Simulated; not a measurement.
# CaAu2S2, r2SCAN: a self-consistent calculation at fixed positions

Program: an electronic-structure code (development build), plane waves with its own PAW datasets. The cell is a known structure type with other elements put in, then strained and with its atoms displaced. It was generated, and needn't be a real material.

## Input

Lengths are in Å, energies in eV and positions fractional. Keys for the starting density, mixing and convergence are left out.

```yaml
crystal:
  lattice:
    - [-0.032498, 4.397672, 0.097345]
    - [4.233529, -0.032498, -0.020368]
    - [2.124136, 2.069695, -5.134667]
  atoms:
    - { symbol: Ca, position: [0.99502, 0.978346, 0.000251] }
    - { symbol: Au, position: [0.756552, 0.250638, 0.501291] }
    - { symbol: Au, position: [0.236024, 0.755495, 0.511196] }
    - { symbol: S, position: [0.371332, 0.334623, 0.281254] }
    - { symbol: S, position: [0.628316, 0.634062, 0.705934] }
kpoints:
  mp_grid: { grid: [5, 5, 4], shift: [0.5, 0.0, 0.5] }
magnetization:
  spin_polarized: false
scf:
  occupations: { method: fermi_dirac, width: 0.0962 }
  lower_state_search: "off"
hamiltonian:
  pseudopotentials: { kind: paw }
  xc: r2scan
basis:
  ecutwfc: 500
```

## Result

- Free energy: -29960.9554 eV per cell, -5992.1911 eV per atom (its zero depends on the PAW datasets)
- Energy extrapolated to zero smearing: -29960.9441 eV per cell
- Valence electrons: 60
- k-points at the start of the run: 50
- Spin: not polarised

Electrons near each atom are the smooth valence density's integral over a sphere (radii in Å: Ca 1.40, Au 1.40, S 1.32). The spheres may overlap, only waves up to 11 Å⁻¹ are summed, and the values aren't ionic charges.

| Atom | Electrons |
|---|---|
| Ca 1 | 8.28 |
| Au 2 | 18.18 |
| Au 3 | 18.20 |
| S 4 | 5.60 |
| S 5 | 5.67 |

Long-wave Fourier components of the smooth valence density, as its integral over the cell times exp(-iG·r), in electrons:

| h k l | d, Å | Re | Im |
|---|---|---|---|
| 0 0 1 | 5.169 | -26.3 | 1.15 |
| 1 0 0 | 4.109 | 3.33 | 0.23 |
| 1 0 1 | 3.982 | 1.65 | 0.07 |
| 0 1 1 | 3.930 | 0.47 | 0.33 |
| 0 1 0 | 3.905 | 2.61 | 0.43 |
| 1 -1 0 | 3.071 | -12.8 | -2.16 |
| 1 1 1 | 3.026 | -12.8 | 2.54 |
| 1 0 -1 | 2.771 | 6.90 | -0.12 |
| 1 -1 -1 | 2.684 | 25.6 | 1.26 |
| 0 1 2 | 2.684 | 10.2 | 1.13 |
| 0 1 -1 | 2.661 | 8.96 | 0.87 |
| 1 0 2 | 2.656 | 8.75 | 0.45 |
| 1 1 0 | 2.639 | 25.0 | 0.86 |
| 1 -1 1 | 2.598 | 23.8 | -0.38 |

This state isn't known to be the ground state.
